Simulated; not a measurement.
# Ca2Ge2In2, a composed functional: a self-consistent calculation at fixed positions

Program: an electronic-structure code (development build), plane waves with its own PAW datasets. The cell is a known structure type with other elements put in, then strained and with its atoms displaced. It was generated, and needn't be a real material.

## Input

Lengths are in Å, energies in eV and positions fractional. Keys for the starting density, mixing and convergence are left out.

```yaml
crystal:
  lattice:
    - [4.303414, 0.041069, 0.024655]
    - [2.098779, -5.546787, -0.00544]
    - [-0.035089, -0.019621, -6.071255]
  atoms:
    - { symbol: Ca, position: [0.300019, 0.3789, 0.747254] }
    - { symbol: Ca, position: [0.703233, 0.615356, 0.25526] }
    - { symbol: Ge, position: [0.614403, 0.786044, 0.744432] }
    - { symbol: Ge, position: [0.395733, 0.217691, 0.253281] }
    - { symbol: In, position: [0.002647, 0.997579, 0.998405] }
    - { symbol: In, position: [0.019441, 0.99883, 0.496558] }
kpoints:
  mp_grid: { grid: [3, 2, 2], shift: [0, 0, 0] }
magnetization:
  spin_polarized: false
scf:
  occupations: { method: fermi_dirac, width: 0.0282 }
hamiltonian:
  pseudopotentials: { kind: paw }
  xc: { exchange: pbesol, correlation: pbesol, exx: { coeff: 0.099 } }
basis:
  ecutwfc: 420
```

## Result

The hybrid ran on the mesh above. Its free energy and density were then corrected to a 5×3×3 mesh, by adding the change that a PBEsol run showed between the two meshes.

- Free energy: -23182.4447 eV per cell, -3863.7408 eV per atom (its zero depends on the PAW datasets)
- Valence electrons: 74
- k-points at the start of the run: 8
- Spin: not polarised

Electrons near each atom are the smooth valence density's integral over a sphere (radii in Å: Ca 1.40, Ge 1.40, In 1.40). The spheres may overlap, only waves up to 11 Å⁻¹ are summed, and the values aren't ionic charges.

| Atom | Electrons |
|---|---|
| Ca 1 | 8.43 |
| Ca 2 | 8.43 |
| Ge 3 | 12.87 |
| Ge 4 | 12.87 |
| In 5 | 11.46 |
| In 6 | 11.48 |

Long-wave Fourier components of the smooth valence density, as its integral over the cell times exp(-iG·r), in electrons:

| h k l | d, Å | Re | Im |
|---|---|---|---|
| 0 0 1 | 6.071 | -1.12 | -0.14 |
| 0 1 0 | 5.566 | 15.0 | -0.04 |
| 0 1 1 | 4.116 | -12.4 | 0.16 |
| 0 1 -1 | 4.090 | 12.7 | -0.47 |
| 1 0 0 | 4.039 | -2.77 | -0.70 |
| 1 1 0 | 3.988 | -4.76 | -0.37 |
| 1 0 -1 | 3.383 | 2.08 | 0.46 |
| 1 1 -1 | 3.346 | -1.12 | 1.83 |
| 1 0 1 | 3.343 | -0.93 | 0.87 |
| 1 1 1 | 3.320 | 2.42 | 0.35 |
| 0 0 2 | 3.035 | -15.3 | 0.38 |
| 1 -1 0 | 2.837 | 32.0 | -1.59 |
| 1 2 0 | 2.784 | 31.8 | -0.86 |
| 0 2 0 | 2.783 | -1.87 | 0.74 |

This state isn't known to be the ground state.
